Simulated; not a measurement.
# Be6Ge2N2, PBE: a self-consistent calculation at fixed positions

Program: an electronic-structure code (development build), plane waves with its own PAW datasets. The cell is a known structure type with other elements put in, then strained and with its atoms displaced. It was generated, and needn't be a real material.

## Input

Lengths are in Å, energies in eV and positions fractional. Keys for the starting density, mixing and convergence are left out.

```yaml
crystal:
  lattice:
    - [4.924524, -0.003373, 0.010525]
    - [-0.003373, 4.903484, 0.005351]
    - [0.007856, 0.003994, 3.689027]
  atoms:
    - { symbol: Be, position: [0.196839, 0.676608, 0.044298] }
    - { symbol: Be, position: [0.736667, 0.785533, 0.903881] }
    - { symbol: Be, position: [0.772773, 0.27866, 0.075204] }
    - { symbol: Be, position: [0.327328, 0.227386, 0.956169] }
    - { symbol: Ge, position: [0.007895, 0.527796, 0.614223] }
    - { symbol: Ge, position: [0.499437, 0.996412, 0.449406] }
    - { symbol: Be, position: [0.004854, 0.03641, 0.487985] }
    - { symbol: Be, position: [0.52436, 0.505658, 0.47215] }
    - { symbol: "N", position: [0.953085, 0.033593, 0.984875] }
    - { symbol: "N", position: [0.549337, 0.480518, 0.008669] }
kpoints:
  mp_grid: { grid: [4, 4, 5], shift: [0.0, 0.0, 0.5] }
magnetization:
  spin_polarized: false
scf:
  occupations: { method: fermi_dirac }
  lower_state_search: "off"
hamiltonian:
  pseudopotentials: { kind: paw }
  xc: pbe
basis:
  ecutwfc: 420
```

## Result

- Free energy: -9912.2426 eV per cell, -991.2243 eV per atom (its zero depends on the PAW datasets)
- Energy extrapolated to zero smearing: -9912.1981 eV per cell
- Valence electrons: 50
- k-points at the start of the run: 42
- Spin: not polarised

Electrons near each atom are the smooth valence density's integral over a sphere (radii in Å: Be 1.31, Ge 1.40, N 1.02). The spheres may overlap, only waves up to 11 Å⁻¹ are summed, and the values aren't ionic charges.

| Atom | Electrons |
|---|---|
| Be 1 | 2.37 |
| Be 2 | 3.17 |
| Be 3 | 4.19 |
| Be 4 | 2.71 |
| Ge 5 | 13.58 |
| Ge 6 | 13.41 |
| Be 7 | 2.44 |
| Be 8 | 2.61 |
| N 9 | 5.14 |
| N 10 | 5.24 |

Long-wave Fourier components of the smooth valence density, as its integral over the cell times exp(-iG·r), in electrons:

| h k l | d, Å | Re | Im |
|---|---|---|---|
| 1 0 0 | 4.925 | -0.07 | 2.36 |
| 0 1 0 | 4.904 | -0.25 | 0.52 |
| 0 0 1 | 3.689 | -9.10 | 3.80 |
| 1 -1 0 | 3.477 | -12.9 | -0.97 |
| 1 1 0 | 3.472 | -12.0 | 2.07 |
| 1 0 1 | 2.958 | 2.07 | 12.1 |
| 0 1 1 | 2.951 | -3.54 | -11.1 |
| 1 0 -1 | 2.946 | 1.64 | -7.31 |
| 0 1 -1 | 2.945 | -0.83 | 5.81 |
| 1 1 1 | 2.534 | 18.4 | -4.46 |
| 1 -1 1 | 2.532 | 19.9 | -1.68 |
| 1 -1 -1 | 2.528 | 18.8 | 3.12 |
| 1 1 -1 | 2.523 | 21.4 | 2.39 |
| 2 0 0 | 2.462 | 21.4 | -0.88 |

This state isn't known to be the ground state.
